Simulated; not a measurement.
# As2Cs2H4O8, r2SCAN: a self-consistent calculation at fixed positions

Program: an electronic-structure code (development build), plane waves with its own PAW datasets. The cell is strained, with displaced atoms. It was generated, and needn't be a real material.

## Input

Lengths are in Å, energies in eV and positions fractional. Keys for the starting density, mixing and convergence are left out.

```yaml
crystal:
  lattice:
    - [-0.118565, 5.492501, 4.146759]
    - [0.014916, -5.315413, 3.896923]
    - [5.947154, -0.157767, -4.097674]
  atoms:
    - { symbol: As, position: [0.012073, 0.996824, 0.013255] }
    - { symbol: As, position: [0.760849, 0.246368, 0.501284] }
    - { symbol: Cs, position: [0.48327, 0.47684, 0.997627] }
    - { symbol: Cs, position: [0.22879, 0.740353, 0.505221] }
    - { symbol: H, position: [0.015897, 0.65176, 0.929249] }
    - { symbol: H, position: [0.736252, 0.094806, 0.085966] }
    - { symbol: H, position: [0.841483, 0.980953, 0.572127] }
    - { symbol: H, position: [0.391477, 0.256841, 0.424118] }
    - { symbol: O, position: [0.202629, 0.271275, 0.243261] }
    - { symbol: O, position: [0.011479, 0.969208, 0.754818] }
    - { symbol: O, position: [0.718712, 0.266574, 0.251245] }
    - { symbol: O, position: [0.009574, 0.466843, 0.747751] }
    - { symbol: O, position: [0.021866, 0.792532, 0.053846] }
    - { symbol: O, position: [0.740842, 0.973469, 0.95026] }
    - { symbol: O, position: [0.713546, 0.973301, 0.442246] }
    - { symbol: O, position: [0.52144, 0.271625, 0.541214] }
kpoints:
  mp_grid: { grid: [3, 3, 3], shift: [0.0, 0.5, 0.0] }
magnetization:
  spin_polarized: false
scf:
  occupations: { method: methfessel_paxton, width: 0.2309 }
  lower_state_search: "off"
hamiltonian:
  pseudopotentials: { kind: paw }
  xc: r2scan
basis:
  ecutwfc: 500
```

## Result

- Free energy: -25713.3622 eV per cell, -1607.0851 eV per atom (its zero depends on the PAW datasets)
- Energy extrapolated to zero smearing: -25713.3622 eV per cell
- Valence electrons: 100
- k-points at the start of the run: 14
- Spin: not polarised

Electrons near each atom are the smooth valence density's integral over a sphere (radii in Å: As 1.40, Cs 1.40, H 0.66, O 0.95). The spheres may overlap, only waves up to 11 Å⁻¹ are summed, and the values aren't ionic charges.

| Atom | Electrons |
|---|---|
| As 1 | 17.41 |
| As 2 | 16.42 |
| Cs 3 | 6.69 |
| Cs 4 | 6.69 |
| H 5 | 0.89 |
| H 6 | 0.87 |
| H 7 | 1.03 |
| H 8 | 1.20 |
| O 9 | 5.79 |
| O 10 | 5.70 |
| O 11 | 5.71 |
| O 12 | 5.77 |
| O 13 | 6.25 |
| O 14 | 5.94 |
| O 15 | 6.06 |
| O 16 | 5.94 |

Long-wave Fourier components of the smooth valence density, as its integral over the cell times exp(-iG·r), in electrons:

| h k l | d, Å | Re | Im |
|---|---|---|---|
| 0 0 1 | 5.893 | 0.19 | -1.38 |
| 1 0 -1 | 5.838 | 16.6 | -16.8 |
| 1 0 0 | 5.668 | 18.9 | 16.2 |
| 0 1 -1 | 5.579 | 17.5 | 17.7 |
| 0 1 0 | 5.551 | 17.8 | -17.3 |
| 1 -1 0 | 5.399 | 0.85 | 0.00 |
| 1 -1 -1 | 4.028 | 32.1 | -0.81 |
| 1 1 -1 | 4.018 | 1.16 | 0.69 |
| 1 -1 1 | 3.935 | 32.6 | -2.26 |
| 1 0 -2 | 3.427 | 1.78 | 17.5 |
| 1 1 -2 | 3.359 | 28.6 | 22.4 |
| 0 1 -2 | 3.344 | 16.7 | 0.19 |
| 0 1 1 | 3.326 | 1.07 | 15.2 |
| 1 0 1 | 3.324 | 16.5 | -2.48 |

This state isn't known to be the ground state.
